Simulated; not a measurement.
# Yb4Ge4Ir2, r2SCAN +U: a self-consistent calculation at fixed positions

Program: an electronic-structure code (development build), plane waves with its own PAW datasets. The cell matches entry 1537049 of the Crystallography Open Database, at 0.981 times its volume per atom.

## Input

Lengths are in Å, energies in eV and positions fractional. Keys for the starting density, mixing and convergence are left out.

```yaml
crystal:
  lattice:
    - [0.0, 4.201677, 0.0]
    - [5.103527, -2.100838, 0.0]
    - [-0.60171, 2.100838, -8.974257]
  atoms:
    - { symbol: Yb, position: [0.189, 0.26226, 0.88426] }
    - { symbol: Yb, position: [0.811, 0.73774, 0.11574] }
    - { symbol: Ge, position: [0.35428, 0.26256, 0.554] }
    - { symbol: Ge, position: [0.64572, 0.73744, 0.446] }
    - { symbol: Ge, position: [0.4773, 0.8403, 0.8857] }
    - { symbol: Ge, position: [0.5227, 0.1597, 0.1143] }
    - { symbol: Ir, position: [0.27258, 0.88199, 0.33683] }
    - { symbol: Ir, position: [0.72742, 0.11801, 0.66317] }
    - { symbol: Yb, position: [0.00833, 0.68697, 0.67031] }
    - { symbol: Yb, position: [0.99167, 0.31303, 0.32969] }
kpoints:
  mp_grid: { grid: [5, 4, 2], shift: [0.0, 0.5, 0.0] }
magnetization:
  spin_polarized: false
scf:
  occupations: { method: fermi_dirac, width: 0.0559 }
hamiltonian:
  pseudopotentials: { kind: paw }
  xc: r2scan
  hubbard:
    projectors: all-electron-ortho-atomic
    sites: [{ species: Yb, l: f, u_eff: 6.32 }]
basis:
  ecutwfc: 500
```

## Result

- Free energy: -96338.0494 eV per cell, -9633.8049 eV per atom (its zero depends on the PAW datasets)
- Energy extrapolated to zero smearing: -96338.0176 eV per cell
- Valence electrons: 186
- k-points at the start of the run: 20
- Spin: not polarised

Electrons near each atom are the smooth valence density's integral over a sphere (radii in Å: Yb 1.40, Ge 1.40, Ir 1.40). The spheres may overlap, only waves up to 11 Å⁻¹ are summed, and the values aren't ionic charges.

| Atom | Electrons |
|---|---|
| Yb 1 | 22.24 |
| Yb 2 | 22.24 |
| Ge 3 | 13.34 |
| Ge 4 | 13.34 |
| Ge 5 | 13.27 |
| Ge 6 | 13.27 |
| Ir 7 | 16.23 |
| Ir 8 | 16.23 |
| Yb 9 | 22.28 |
| Yb 10 | 22.28 |

Eigenvalues of the Hubbard occupation matrices (for one spin):

- Yb 1 4f: 0.99 0.99 0.99 0.99 0.99 0.99 1.00
- Yb 2 4f: 0.99 0.99 0.99 0.99 0.99 0.99 1.00
- Yb 9 4f: 0.99 0.99 0.99 0.99 0.99 0.99 1.00
- Yb 10 4f: 0.99 0.99 0.99 0.99 0.99 0.99 1.00

Long-wave Fourier components of the smooth valence density, as its integral over the cell times exp(-iG·r), in electrons:

| h k l | d, Å | Re | Im |
|---|---|---|---|
| 0 0 1 | 8.974 | -9.42 | 0.00 |
| 0 1 0 | 5.092 | 12.8 | 0.00 |
| 0 1 -1 | 4.562 | 1.71 | 0.00 |
| 0 0 2 | 4.487 | -7.94 | 0.00 |
| 0 1 1 | 4.307 | 10.3 | 0.00 |
| 1 0 0 | 3.816 | 12.8 | 0.00 |
| 1 -1 1 | 3.816 | 12.8 | 0.00 |
| 1 0 1 | 3.776 | 2.44 | 0.00 |
| 1 -1 0 | 3.776 | 2.45 | 0.00 |
| 0 1 -2 | 3.484 | -19.3 | 0.00 |
| 1 0 -1 | 3.296 | -20.9 | 0.00 |
| 1 -1 2 | 3.296 | -20.9 | 0.00 |
| 0 1 2 | 3.260 | 18.1 | 0.00 |
| 1 0 2 | 3.220 | 14.0 | 0.00 |

This state isn't known to be the ground state.
